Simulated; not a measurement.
# F6AuO2, r2SCAN: a self-consistent calculation at fixed positions

Program: an electronic-structure code (development build), plane waves with its own PAW datasets. The cell is disordered. It was generated, and needn't be a real material.

## Input

Lengths are in Å, energies in eV and positions fractional. Keys for the starting density, mixing and convergence are left out.

```yaml
crystal:
  lattice:
    - [5.136291, -0.178081, -0.165076]
    - [0.18213, 5.891927, -0.114623]
    - [-0.323419, -0.747601, 4.427788]
  atoms:
    - { symbol: F, position: [0.009471, 0.221637, 0.427357] }
    - { symbol: F, position: [0.098004, 0.124118, 0.879938] }
    - { symbol: Au, position: [0.320875, 0.811926, 0.281574] }
    - { symbol: F, position: [0.27608, 0.496247, 0.700151] }
    - { symbol: F, position: [0.787798, 0.911665, 0.008137] }
    - { symbol: O, position: [0.759668, 0.523851, 0.00205] }
    - { symbol: O, position: [0.527981, 0.172516, 0.808341] }
    - { symbol: F, position: [0.869418, 0.634307, 0.516858] }
    - { symbol: F, position: [0.592436, 0.319031, 0.381047] }
kpoints:
  mp_grid: { grid: [4, 3, 4], shift: [0.5, 0.5, 0.5] }
magnetization:
  spin_polarized: false
scf:
  occupations: { method: fermi_dirac }
  lower_state_search: "off"
hamiltonian:
  pseudopotentials: { kind: paw }
  xc: r2scan
basis:
  ecutwfc: 500
```

## Result

- Free energy: -19124.8680 eV per cell, -2124.9853 eV per atom (its zero depends on the PAW datasets)
- Energy extrapolated to zero smearing: -19124.5700 eV per cell
- Valence electrons: 73
- k-points at the start of the run: 24
- Spin: not polarised

Electrons near each atom are the smooth valence density's integral over a sphere (radii in Å: F 0.96, Au 1.40, O 0.95). The spheres may overlap, only waves up to 11 Å⁻¹ are summed, and the values aren't ionic charges.

| Atom | Electrons |
|---|---|
| F 1 | 6.34 |
| F 2 | 6.36 |
| Au 3 | 17.14 |
| F 4 | 6.39 |
| F 5 | 6.39 |
| O 6 | 4.97 |
| O 7 | 4.96 |
| F 8 | 6.38 |
| F 9 | 6.36 |

Long-wave Fourier components of the smooth valence density, as the integral over the cell of the density times exp(-iG·r), in electrons:

| h k l | d, Å | Re | Im |
|---|---|---|---|
| 0 1 0 | 5.790 | 1.04 | 2.25 |
| 1 0 0 | 5.116 | -0.43 | -3.90 |
| 0 0 1 | 4.400 | -3.57 | -6.26 |
| 1 -1 0 | 3.876 | -3.94 | -2.69 |
| 0 1 -1 | 3.873 | -3.04 | 6.80 |
| 1 1 0 | 3.793 | 6.52 | -7.17 |
| 1 0 -1 | 3.514 | 2.05 | 1.04 |
| 0 1 1 | 3.223 | 20.6 | -3.18 |
| 1 1 -1 | 3.203 | 11.6 | 13.1 |
| 1 0 1 | 3.183 | -3.05 | 9.94 |
| 1 -1 1 | 2.984 | 5.50 | 15.2 |
| 0 2 0 | 2.895 | -7.66 | 0.15 |
| 1 -1 -1 | 2.838 | 10.2 | -11.0 |
| 0 2 -1 | 2.660 | -3.72 | -13.3 |

This state isn't known to be the ground state.
